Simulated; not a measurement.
# Ge4Ca4, PBE: a self-consistent calculation at fixed positions

Program: an electronic-structure code (development build), plane waves with its own PAW datasets. The cell is a known structure type with other elements put in, then strained and with its atoms displaced. It was generated, and needn't be a real material.

## Input

Lengths are in Å, energies in eV and positions fractional. Keys for the starting density, mixing and convergence are left out.

```yaml
crystal:
  lattice:
    - [4.462315, -0.090967, -0.005056]
    - [2.368496, -6.660787, -0.060965]
    - [0.00748, -0.057265, -6.333371]
  atoms:
    - { symbol: Ge, position: [0.424429, 0.196028, 0.449409] }
    - { symbol: Ge, position: [0.58566, 0.807586, 0.94391] }
    - { symbol: Ge, position: [0.599626, 0.800599, 0.550626] }
    - { symbol: Ge, position: [0.437655, 0.155755, 0.054489] }
    - { symbol: Ca, position: [0.041006, 0.89835, 0.239332] }
    - { symbol: Ca, position: [0.91747, 0.091097, 0.758466] }
    - { symbol: Ca, position: [0.235583, 0.5673, 0.760599] }
    - { symbol: Ca, position: [0.773804, 0.448037, 0.255021] }
kpoints:
  mp_grid: { grid: [4, 3, 3], shift: [0.5, 0.5, 0.5] }
magnetization:
  spin_polarized: false
scf:
  occupations: { method: cold, width: 0.0143 }
  lower_state_search: "off"
hamiltonian:
  pseudopotentials: { kind: paw }
  xc: pbe
basis:
  ecutwfc: 420
```

## Result

- Free energy: -24451.8750 eV per cell, -3056.4844 eV per atom (its zero depends on the PAW datasets)
- Energy extrapolated to zero smearing: -24451.8750 eV per cell
- Valence electrons: 96
- k-points at the start of the run: 18
- Spin: not polarised

Electrons near each atom are the smooth valence density's integral over a sphere (radii in Å: Ge 1.40, Ca 1.40). The spheres may overlap, only waves up to 11 Å⁻¹ are summed, and the values aren't ionic charges.

| Atom | Electrons |
|---|---|
| Ge 1 | 13.00 |
| Ge 2 | 13.17 |
| Ge 3 | 13.02 |
| Ge 4 | 13.12 |
| Ca 5 | 8.56 |
| Ca 6 | 8.59 |
| Ca 7 | 8.50 |
| Ca 8 | 8.48 |

Long-wave Fourier components of the smooth valence density, as its integral over the cell times exp(-iG·r), in electrons:

| h k l | d, Å | Re | Im |
|---|---|---|---|
| 0 1 0 | 6.610 | 18.2 | 2.67 |
| 0 0 1 | 6.333 | 1.06 | 0.12 |
| 0 1 1 | 4.614 | -7.64 | 1.12 |
| 0 1 -1 | 4.533 | 14.4 | 1.70 |
| 1 1 0 | 4.279 | -18.7 | 2.39 |
| 1 0 0 | 4.174 | -24.8 | 4.63 |
| 1 1 1 | 3.558 | -1.00 | 0.30 |
| 1 1 -1 | 3.533 | 1.36 | -2.14 |
| 1 0 -1 | 3.491 | -1.22 | 0.03 |
| 1 0 1 | 3.479 | 1.27 | -1.14 |
| 0 2 0 | 3.305 | -15.0 | -3.67 |
| 1 2 0 | 3.201 | 11.3 | 2.59 |
| 0 0 2 | 3.166 | 8.58 | 1.15 |
| 1 -1 0 | 3.072 | 4.95 | 0.21 |

This state isn't known to be the ground state.
